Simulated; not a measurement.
# In2Nb2O8, revPBE: a self-consistent calculation at fixed positions

Program: an electronic-structure code (development build), plane waves with its own PAW datasets. The cell is strained, with displaced atoms. It was generated, and needn't be a real material.

## Input

Lengths are in Å, energies in eV and positions fractional. Keys for the starting density, mixing and convergence are left out.

```yaml
crystal:
  lattice:
    - [5.189541, -0.011556, -0.006718]
    - [-0.012965, 5.882004, 0.010499]
    - [-0.102518, 0.00901, 4.934375]
  atoms:
    - { symbol: In, position: [0.243282, 0.301368, 0.507883] }
    - { symbol: In, position: [0.773386, 0.689356, 0.503737] }
    - { symbol: Nb, position: [0.254751, 0.82012, 0.016198] }
    - { symbol: Nb, position: [0.726932, 0.185677, 0.003972] }
    - { symbol: O, position: [0.886553, 0.379974, 0.262093] }
    - { symbol: O, position: [0.604688, 0.394685, 0.733845] }
    - { symbol: O, position: [0.107708, 0.626155, 0.771805] }
    - { symbol: O, position: [0.411794, 0.632212, 0.251129] }
    - { symbol: O, position: [0.441198, 0.080471, 0.217429] }
    - { symbol: O, position: [0.059726, 0.089913, 0.782431] }
    - { symbol: O, position: [0.575878, 0.885637, 0.774638] }
    - { symbol: O, position: [0.932857, 0.900764, 0.206118] }
kpoints:
  mp_grid: { grid: [4, 3, 4], shift: [0.5, 0.0, 0.0] }
magnetization:
  spin_polarized: false
scf:
  occupations: { method: fermi_dirac }
  lower_state_search: "off"
hamiltonian:
  pseudopotentials: { kind: paw }
  xc: revpbe
basis:
  ecutwfc: 420
```

## Result

- Free energy: -24877.5298 eV per cell, -2073.1275 eV per atom (its zero depends on the PAW datasets)
- Energy extrapolated to zero smearing: -24877.5298 eV per cell
- Valence electrons: 100
- k-points at the start of the run: 24
- Spin: not polarised

Electrons near each atom are the smooth valence density's integral over a sphere (radii in Å: In 1.40, Nb 1.40, O 0.95). The spheres may overlap, only waves up to 11 Å⁻¹ are summed, and the values aren't ionic charges.

| Atom | Electrons |
|---|---|
| In 1 | 11.37 |
| In 2 | 11.55 |
| Nb 3 | 12.39 |
| Nb 4 | 11.86 |
| O 5 | 5.73 |
| O 6 | 5.72 |
| O 7 | 5.78 |
| O 8 | 5.79 |
| O 9 | 5.79 |
| O 10 | 5.71 |
| O 11 | 5.72 |
| O 12 | 5.75 |

Long-wave Fourier components of the smooth valence density, as its integral over the cell times exp(-iG·r), in electrons:

| h k l | d, Å | Re | Im |
|---|---|---|---|
| 0 1 0 | 5.882 | 3.38 | 1.83 |
| 1 0 0 | 5.188 | -0.20 | 1.22 |
| 0 0 1 | 4.934 | 3.34 | -0.30 |
| 1 -1 0 | 3.899 | -2.63 | -1.98 |
| 1 1 0 | 3.882 | 1.73 | -0.67 |
| 0 1 1 | 3.787 | 16.8 | 0.01 |
| 0 1 -1 | 3.774 | 15.9 | 2.74 |
| 1 0 -1 | 3.615 | -1.81 | -1.63 |
| 1 0 1 | 3.537 | -1.65 | 0.01 |
| 1 -1 -1 | 3.088 | -25.6 | -2.59 |
| 1 1 -1 | 3.072 | 27.0 | 2.07 |
| 1 -1 1 | 3.031 | -25.3 | 3.28 |
| 1 1 1 | 3.030 | 23.7 | 0.72 |
| 0 2 0 | 2.941 | -12.7 | 0.37 |

This state isn't known to be the ground state.
